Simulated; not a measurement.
# NPbCa3, a composed functional: a self-consistent calculation at fixed positions

Program: an electronic-structure code (development build), plane waves with its own PAW datasets. The cell is a known structure type with other elements put in, at an estimated volume. It was generated, and needn't be a real material.

## Input

Lengths are in Å, energies in eV and positions fractional. Keys for the starting density, mixing and convergence are left out.

```yaml
crystal:
  lattice:
    - [5.077535, 0.0, 0.0]
    - [0.0, 5.077535, 0.0]
    - [0.0, 0.0, 5.077535]
  atoms:
    - { symbol: "N", position: [0.0, 0.0, 0.0] }
    - { symbol: Pb, position: [0.5, 0.5, 0.5] }
    - { symbol: Ca, position: [0.0, 0.5, 0.5] }
    - { symbol: Ca, position: [0.5, 0.0, 0.5] }
    - { symbol: Ca, position: [0.5, 0.5, 0.0] }
kpoints:
  mp_grid: { grid: [4, 4, 4], shift: [0.0, 0.0, 0.0] }
magnetization:
  spin_polarized: false
scf:
  occupations: { method: tetrahedron }
  lower_state_search: "off"
hamiltonian:
  pseudopotentials: { kind: paw }
  xc:
    exchange: { pbe: { weight: 1.0, kappa: 0.668, mu: 0.2414 } }
    correlation: pbesol
basis:
  ecutwfc: 420
```

## Result

- Free energy: -17802.6196 eV per cell, -3560.5239 eV per atom (its zero depends on the PAW datasets)
- Valence electrons: 49
- k-points at the start of the run: 10
- Spin: not polarised

Electrons near each atom are the smooth valence density's integral over a sphere (radii in Å: N 1.02, Pb 1.40, Ca 1.40). The spheres may overlap, only waves up to 11 Å⁻¹ are summed, and the values aren't ionic charges.

| Atom | Electrons |
|---|---|
| N 1 | 4.25 |
| Pb 2 | 12.92 |
| Ca 3 | 8.76 |
| Ca 4 | 8.76 |
| Ca 5 | 8.76 |

Long-wave Fourier components of the smooth valence density, as its integral over the cell times exp(-iG·r), in electrons:

| h k l | d, Å | Re | Im |
|---|---|---|---|
| 0 0 1 | 5.077 | -14.4 | 0.00 |
| 0 1 0 | 5.077 | -14.4 | 0.00 |
| 1 0 0 | 5.077 | -14.4 | 0.00 |
| 0 1 1 | 3.590 | 6.61 | 0.00 |
| 0 1 -1 | 3.590 | 6.61 | 0.00 |
| 1 0 1 | 3.590 | 6.61 | 0.00 |
| 1 0 -1 | 3.590 | 6.61 | 0.00 |
| 1 1 0 | 3.590 | 6.61 | 0.00 |
| 1 -1 0 | 3.590 | 6.61 | 0.00 |
| 1 1 1 | 2.932 | 12.5 | 0.00 |
| 1 1 -1 | 2.932 | 12.5 | 0.00 |
| 1 -1 1 | 2.932 | 12.5 | 0.00 |
| 1 -1 -1 | 2.932 | 12.5 | 0.00 |
| 0 0 2 | 2.539 | 23.2 | 0.00 |

This state isn't known to be the ground state.
